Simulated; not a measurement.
# PBrBa2, PBE: a self-consistent calculation at fixed positions

Program: an electronic-structure code (development build), plane waves with its own PAW datasets. The cell is a known structure type with other elements put in, then strained and with its atoms displaced. It was generated, and needn't be a real material.

## Input

Lengths are in Å, energies in eV and positions fractional. Keys for the starting density, mixing and convergence are left out.

```yaml
crystal:
  lattice:
    - [2.361924, 4.09155, 0.018246]
    - [-2.353531, 4.086705, -0.006796]
    - [-2.315394, 1.371422, 7.637241]
  atoms:
    - { symbol: P, position: [0.415064, 0.057511, 0.544476] }
    - { symbol: Br, position: [0.986633, 0.075001, 0.981529] }
    - { symbol: Ba, position: [0.220539, 0.55939, 0.722597] }
    - { symbol: Ba, position: [0.791689, 0.394119, 0.275217] }
kpoints:
  mp_grid: { grid: [5, 5, 3], shift: [0.5, 0.0, 0.0] }
magnetization:
  spin_polarized: false
scf:
  occupations: { method: fermi_dirac }
  lower_state_search: "off"
hamiltonian:
  pseudopotentials: { kind: paw }
  xc: pbe
basis:
  ecutwfc: 420
```

## Result

- Free energy: -15443.6476 eV per cell, -3860.9119 eV per atom (its zero depends on the PAW datasets)
- Energy extrapolated to zero smearing: -15443.6473 eV per cell
- Valence electrons: 32
- k-points at the start of the run: 38
- Spin: not polarised

Electrons near each atom are the smooth valence density's integral over a sphere (radii in Å: P 1.39, Br 1.40, Ba 1.40). The spheres may overlap, only waves up to 11 Å⁻¹ are summed, and the values aren't ionic charges.

| Atom | Electrons |
|---|---|
| P 1 | 4.45 |
| Br 2 | 6.13 |
| Ba 3 | 7.43 |
| Ba 4 | 7.36 |

Long-wave Fourier components of the smooth valence density, as its integral over the cell times exp(-iG·r), in electrons:

| h k l | d, Å | Re | Im |
|---|---|---|---|
| 0 0 1 | 7.647 | -1.05 | 2.03 |
| 1 0 0 | 4.032 | 4.01 | -1.37 |
| 1 1 0 | 4.024 | 4.03 | -1.87 |
| 0 1 1 | 4.013 | -1.98 | -0.22 |
| 1 1 1 | 3.855 | -2.89 | -2.58 |
| 0 1 0 | 3.855 | -2.15 | -4.21 |
| 1 0 -1 | 3.838 | -3.72 | 2.43 |
| 0 0 2 | 3.824 | -2.89 | -0.67 |
| 1 0 1 | 3.346 | 13.3 | 1.11 |
| 1 1 -1 | 3.325 | 12.4 | 0.09 |
| 0 1 2 | 3.313 | 12.5 | -1.42 |
| 0 1 -1 | 3.062 | 5.11 | -0.88 |
| 1 1 2 | 3.057 | 1.40 | 0.16 |
| 1 0 -2 | 3.037 | 2.75 | -2.03 |

This state isn't known to be the ground state.
